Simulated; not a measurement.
# Te4Au2Cl2, r2SCAN: a self-consistent calculation at fixed positions

Program: an electronic-structure code (development build), plane waves with its own PAW datasets. The cell matches entry 1510090 of the Crystallography Open Database, at 1.016 times its volume per atom.

## Input

Lengths are in Å, energies in eV and positions fractional. Keys for the starting density, mixing and convergence are left out.

```yaml
crystal:
  lattice:
    - [4.040736, 0.0, 0.0]
    - [2.020368, -5.964107, 0.0]
    - [0.0, 0.0, -8.818254]
  atoms:
    - { symbol: Te, position: [0.61077, 0.77846, 0.94839] }
    - { symbol: Te, position: [0.38923, 0.22154, 0.44839] }
    - { symbol: Te, position: [0.38923, 0.22154, 0.05161] }
    - { symbol: Te, position: [0.61077, 0.77846, 0.55161] }
    - { symbol: Au, position: [0.08659, 0.82682, 0.75] }
    - { symbol: Au, position: [0.91341, 0.17318, 0.25] }
    - { symbol: Cl, position: [0.8391, 0.3218, 0.75] }
    - { symbol: Cl, position: [0.1609, 0.6782, 0.25] }
kpoints:
  mp_grid: { grid: [5, 3, 2], shift: [0.0, 0.0, 0.0] }
magnetization:
  spin_polarized: false
scf:
  occupations: { method: methfessel_paxton, width: 0.1047 }
  lower_state_search: "off"
hamiltonian:
  pseudopotentials: { kind: paw }
  xc: r2scan
basis:
  ecutwfc: 500
```

## Result

- Free energy: -56475.8775 eV per cell, -7059.4847 eV per atom (its zero depends on the PAW datasets)
- Energy extrapolated to zero smearing: -56475.8784 eV per cell
- Valence electrons: 116
- k-points at the start of the run: 16
- Spin: not polarised

Electrons near each atom are the smooth valence density's integral over a sphere (radii in Å: Te 1.40, Au 1.40, Cl 1.28). The spheres may overlap, only waves up to 11 Å⁻¹ are summed, and the values aren't ionic charges.

| Atom | Electrons |
|---|---|
| Te 1 | 14.03 |
| Te 2 | 14.03 |
| Te 3 | 14.03 |
| Te 4 | 14.03 |
| Au 5 | 17.93 |
| Au 6 | 17.93 |
| Cl 7 | 6.17 |
| Cl 8 | 6.17 |

Long-wave Fourier components of the smooth valence density, as its integral over the cell times exp(-iG·r), in electrons:

| h k l | d, Å | Re | Im |
|---|---|---|---|
| 0 1 0 | 5.964 | 19.8 | 0.00 |
| 0 1 1 | 4.940 | -33.7 | 0.00 |
| 0 1 -1 | 4.940 | 33.7 | 0.00 |
| 0 0 2 | 4.409 | -2.01 | 0.00 |
| 1 0 0 | 3.827 | -5.44 | 0.00 |
| 1 1 0 | 3.827 | -5.44 | 0.00 |
| 0 1 2 | 3.546 | -2.52 | 0.00 |
| 0 1 -2 | 3.546 | -2.52 | 0.00 |
| 1 0 1 | 3.511 | -2.06 | 0.00 |
| 1 0 -1 | 3.511 | 2.06 | 0.00 |
| 1 1 1 | 3.511 | 2.06 | 0.00 |
| 1 1 -1 | 3.511 | -2.06 | 0.00 |
| 0 2 0 | 2.982 | -52.5 | 0.00 |
| 1 0 2 | 2.890 | -45.0 | 0.00 |

This state isn't known to be the ground state.
